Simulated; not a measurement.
# K4O6Pb4, r2SCAN: a self-consistent calculation at fixed positions

Program: an electronic-structure code (development build), plane waves with its own PAW datasets. The cell is strained, with displaced atoms. It was generated, and needn't be a real material.

## Input

Lengths are in Å, energies in eV and positions fractional. Keys for the starting density, mixing and convergence are left out.

```yaml
crystal:
  lattice:
    - [-4.499813, 4.144751, 4.220953]
    - [4.396124, -4.212051, 4.184563]
    - [4.204101, 3.916339, -4.288253]
  atoms:
    - { symbol: K, position: [0.034649, 0.032903, 0.048381] }
    - { symbol: K, position: [0.48363, 0.996351, 0.440277] }
    - { symbol: K, position: [0.445055, 0.509185, 0.006535] }
    - { symbol: K, position: [0.99792, 0.453036, 0.524079] }
    - { symbol: O, position: [0.243018, 0.536413, 0.281314] }
    - { symbol: O, position: [0.75976, 0.971659, 0.206779] }
    - { symbol: O, position: [0.27935, 0.246081, 0.530284] }
    - { symbol: O, position: [0.213102, 0.693589, 0.942037] }
    - { symbol: O, position: [0.536335, 0.270337, 0.236561] }
    - { symbol: O, position: [0.912912, 0.174273, 0.704881] }
    - { symbol: Pb, position: [0.525273, 0.5375, 0.554754] }
    - { symbol: Pb, position: [0.495309, 0.985644, 0.984318] }
    - { symbol: Pb, position: [0.979005, 0.485951, 0.964903] }
    - { symbol: Pb, position: [0.99901, 0.981921, 0.503093] }
kpoints:
  mp_grid: { grid: [3, 3, 3], shift: [0.0, 0.0, 0.5] }
magnetization:
  spin_polarized: false
scf:
  occupations: { method: methfessel_paxton, width: 0.0716 }
  lower_state_search: "off"
hamiltonian:
  pseudopotentials: { kind: paw }
  xc: r2scan
basis:
  ecutwfc: 500
```

## Result

- Free energy: -57267.5810 eV per cell, -4090.5415 eV per atom (its zero depends on the PAW datasets)
- Energy extrapolated to zero smearing: -57267.5810 eV per cell
- Valence electrons: 128
- k-points at the start of the run: 14
- Spin: not polarised

Electrons near each atom are the smooth valence density's integral over a sphere (radii in Å: K 1.40, O 0.95, Pb 1.40). The spheres may overlap, only waves up to 11 Å⁻¹ are summed, and the values aren't ionic charges.

| Atom | Electrons |
|---|---|
| K 1 | 7.87 |
| K 2 | 7.90 |
| K 3 | 7.90 |
| K 4 | 7.94 |
| O 5 | 5.63 |
| O 6 | 5.72 |
| O 7 | 5.66 |
| O 8 | 5.77 |
| O 9 | 5.59 |
| O 10 | 5.67 |
| Pb 11 | 11.96 |
| Pb 12 | 12.18 |
| Pb 13 | 12.29 |
| Pb 14 | 12.14 |

Long-wave Fourier components of the smooth valence density, as the integral over the cell of the density times exp(-iG·r), in electrons:

| h k l | d, Å | Re | Im |
|---|---|---|---|
| 1 -1 0 | 6.090 | -1.73 | 14.8 |
| 1 0 -1 | 6.081 | -0.81 | -11.5 |
| 0 1 0 | 5.929 | 0.51 | -7.98 |
| 0 1 -1 | 5.863 | -1.01 | 16.6 |
| 1 0 0 | 5.761 | 0.51 | -8.60 |
| 0 0 1 | 5.671 | -0.39 | -4.61 |
| 1 -1 -1 | 4.291 | -22.7 | 2.81 |
| 1 1 -1 | 4.201 | -23.4 | 2.23 |
| 1 -1 1 | 4.023 | -23.6 | 0.81 |
| 2 -1 -1 | 3.560 | -1.28 | 12.5 |
| 1 -2 0 | 3.521 | 8.19 | 3.07 |
| 2 0 -1 | 3.466 | 4.17 | -7.12 |
| 0 2 -1 | 3.451 | -1.52 | 4.58 |
| 1 -2 1 | 3.429 | 0.25 | -4.61 |

This state isn't known to be the ground state.
